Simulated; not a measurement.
# VNa, a composed functional: a self-consistent calculation at fixed positions

Program: an electronic-structure code (development build), plane waves with its own PAW datasets. The cell is a known structure type with other elements put in, at an estimated volume. It was generated, and needn't be a real material.

## Input

Lengths are in Å, energies in eV and positions fractional. Keys for the starting density, mixing and convergence are left out.

```yaml
crystal:
  lattice:
    - [0.0, 2.51533538, 2.51533538]
    - [2.51533538, 0.0, 2.51533538]
    - [2.51533538, 2.51533538, 0.0]
  atoms:
    - { symbol: V, position: [0.0, 0.0, 0.0] }
    - { symbol: Na, position: [0.5, 0.5, 0.5] }
kpoints:
  mp_grid: { grid: [6, 6, 6], shift: [0.0, 0.0, 0.0] }
magnetization:
  spin_polarized: false
scf:
  occupations: { method: gaussian, width: 0.0158 }
  lower_state_search: "off"
hamiltonian:
  pseudopotentials: { kind: paw }
  xc: { exchange: r2scan, correlation: pbesol }
basis:
  ecutwfc: 500
```

## Result

- Free energy: -4405.9432 eV per cell, -2202.9716 eV per atom (its zero depends on the PAW datasets)
- Energy extrapolated to zero smearing: -4405.9424 eV per cell
- Valence electrons: 22
- k-points at the start of the run: 16
- Spin: not polarised

Electrons near each atom are the smooth valence density's integral over a sphere (radii in Å: V 1.40, Na 1.40). The spheres may overlap, only waves up to 11 Å⁻¹ are summed, and the values aren't ionic charges.

| Atom | Electrons |
|---|---|
| V 1 | 11.82 |
| Na 2 | 8.95 |

Long-wave Fourier components of the smooth valence density, as its integral over the cell times exp(-iG·r), in electrons:

| h k l | d, Å | Re | Im |
|---|---|---|---|
| 0 0 1 | 2.905 | 1.55 | 0.00 |
| 0 1 0 | 2.905 | 1.55 | 0.00 |
| 1 0 0 | 2.905 | 1.55 | 0.00 |
| 1 1 1 | 2.905 | 1.55 | 0.00 |
| 0 1 1 | 2.515 | 13.2 | 0.00 |
| 1 0 1 | 2.515 | 13.2 | 0.00 |
| 1 1 0 | 2.515 | 13.2 | 0.00 |
| 0 1 -1 | 1.779 | 9.87 | 0.00 |
| 1 0 -1 | 1.779 | 9.87 | 0.00 |
| 1 1 2 | 1.779 | 9.87 | 0.00 |
| 1 2 1 | 1.779 | 9.87 | 0.00 |
| 1 -1 0 | 1.779 | 9.87 | 0.00 |
| 2 1 1 | 1.779 | 9.87 | 0.00 |
| 0 1 2 | 1.517 | -0.18 | 0.00 |

A later search on this cell and these settings reached a state 2.7 meV per atom lower, so the state above isn't the ground state.
